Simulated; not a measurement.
# PbAl4Cd, r2SCAN: a self-consistent calculation at fixed positions

Program: an electronic-structure code (development build), plane waves with its own PAW datasets. The cell is a known structure type with other elements put in, at an estimated volume. It was generated, and needn't be a real material.

## Input

Lengths are in Å, energies in eV and positions fractional. Keys for the starting density, mixing and convergence are left out.

```yaml
crystal:
  lattice:
    - [0.0, 0.0, 4.14463]
    - [5.494267, -5.494267, 2.072315]
    - [5.494267, 5.494267, -2.072315]
  atoms:
    - { symbol: Pb, position: [0.0, 0.0, 0.0] }
    - { symbol: Al, position: [0.424, 0.014, 0.282] }
    - { symbol: Al, position: [0.562, 0.282, 0.986] }
    - { symbol: Al, position: [0.156, 0.986, 0.718] }
    - { symbol: Al, position: [0.858, 0.718, 0.014] }
    - { symbol: Cd, position: [0.75, 0.5, 0.5] }
kpoints:
  mp_grid: { grid: [5, 3, 3], shift: [0.5, 0.0, 0.0] }
magnetization:
  spin_polarized: false
scf:
  occupations: { method: fermi_dirac }
  lower_state_search: "off"
hamiltonian:
  pseudopotentials: { kind: paw }
  xc: r2scan
basis:
  ecutwfc: 500
```

## Result

- Free energy: -22342.1526 eV per cell, -3723.6921 eV per atom (its zero depends on the PAW datasets)
- Energy extrapolated to zero smearing: -22342.1028 eV per cell
- Valence electrons: 46
- k-points at the start of the run: 23
- Spin: not polarised

Electrons near each atom are the smooth valence density's integral over a sphere (radii in Å: Pb 1.40, Al 1.40, Cd 1.40). The spheres may overlap, only waves up to 11 Å⁻¹ are summed, and the values aren't ionic charges.

| Atom | Electrons |
|---|---|
| Pb 1 | 12.48 |
| Al 2 | 1.72 |
| Al 3 | 1.72 |
| Al 4 | 1.72 |
| Al 5 | 1.72 |
| Cd 6 | 18.55 |

Long-wave Fourier components of the smooth valence density, as its integral over the cell times exp(-iG·r), in electrons:

| h k l | d, Å | Re | Im |
|---|---|---|---|
| 0 0 1 | 7.770 | -2.44 | 0.00 |
| 0 1 0 | 7.770 | -2.44 | 0.00 |
| 0 1 1 | 5.494 | 27.4 | 0.00 |
| 0 1 -1 | 5.494 | 27.4 | 0.00 |
| 0 0 2 | 3.885 | 25.2 | 0.00 |
| 0 2 0 | 3.885 | 25.2 | 0.00 |
| 1 0 0 | 3.878 | 8.75 | 15.4 |
| 1 0 -1 | 3.878 | 8.75 | -15.4 |
| 1 1 0 | 3.878 | 8.75 | -15.4 |
| 1 1 -1 | 3.878 | 8.76 | 15.4 |
| 0 1 2 | 3.475 | -7.34 | 0.00 |
| 0 1 -2 | 3.475 | -7.95 | 0.00 |
| 0 2 1 | 3.475 | -7.95 | 0.00 |
| 0 2 -1 | 3.475 | -7.34 | 0.00 |

This state isn't known to be the ground state.
